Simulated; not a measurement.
# W2Ga2, PBE: a self-consistent calculation at fixed positions

Program: an electronic-structure code (development build), plane waves with its own PAW datasets. The cell is a known structure type with other elements put in, at an estimated volume. It was generated, and needn't be a real material.

## Input

Lengths are in Å, energies in eV and positions fractional. Keys for the starting density, mixing and convergence are left out.

```yaml
crystal:
  lattice:
    - [1.64040323, 2.84125797, 0.0]
    - [-3.28080646, 5.68251594, 0.0]
    - [0.0, 0.0, 3.20270292]
  atoms:
    - { symbol: W, position: [0.0, 0.0, 0.0] }
    - { symbol: W, position: [0.0, 0.5, 0.0] }
    - { symbol: Ga, position: [0.6667, 0.3333, 0.5] }
    - { symbol: Ga, position: [0.6667, 0.8333, 0.5] }
kpoints:
  mp_grid: { grid: [6, 3, 6], shift: [0.0, 0.0, 0.5] }
magnetization:
  spin_polarized: true
  magnetic_field: -17.67
scf:
  occupations: { method: fermi_dirac }
hamiltonian:
  pseudopotentials: { kind: paw }
  xc: pbe
basis:
  ecutwfc: 420
```

## Result

- Free energy: -28332.1084 eV per cell, -7083.0271 eV per atom (its zero depends on the PAW datasets)
- Energy extrapolated to zero smearing: -28332.0522 eV per cell
- Valence electrons: 54
- k-points at the start of the run: 24
- Spin: collinear, with every site's spin moment under 0.01 μB

Electrons near each atom are the smooth valence density's integral over a sphere (radii in Å: W 1.40, Ga 1.40). The spheres may overlap, only waves up to 11 Å⁻¹ are summed, and the values aren't ionic charges.

| Atom | Electrons |
|---|---|
| W 1 | 12.67 |
| W 2 | 12.67 |
| Ga 3 | 13.00 |
| Ga 4 | 13.00 |

Long-wave Fourier components of the smooth valence density, as its integral over the cell times exp(-iG·r), in electrons:

| h k l | d, Å | Re | Im |
|---|---|---|---|
| 0 0 1 | 3.203 | -3.22 | 0.00 |
| 0 2 0 | 2.841 | 4.93 | 15.3 |
| 1 2 0 | 2.841 | 4.94 | -15.3 |
| 1 0 0 | 2.841 | 4.94 | 15.3 |
| 0 2 1 | 2.125 | 15.9 | -12.5 |
| 0 2 -1 | 2.125 | 15.9 | -12.5 |
| 1 0 1 | 2.125 | 15.9 | -12.5 |
| 1 0 -1 | 2.125 | 15.9 | -12.5 |
| 1 2 1 | 2.125 | 15.9 | 12.5 |
| 1 2 -1 | 2.125 | 15.9 | 12.5 |
| 1 -2 0 | 1.640 | 16.6 | -0.01 |
| 1 4 0 | 1.640 | 16.6 | 0.01 |
| 2 2 0 | 1.640 | 16.6 | 0.00 |
| 0 0 2 | 1.601 | 15.8 | 0.00 |

This state isn't known to be the ground state.
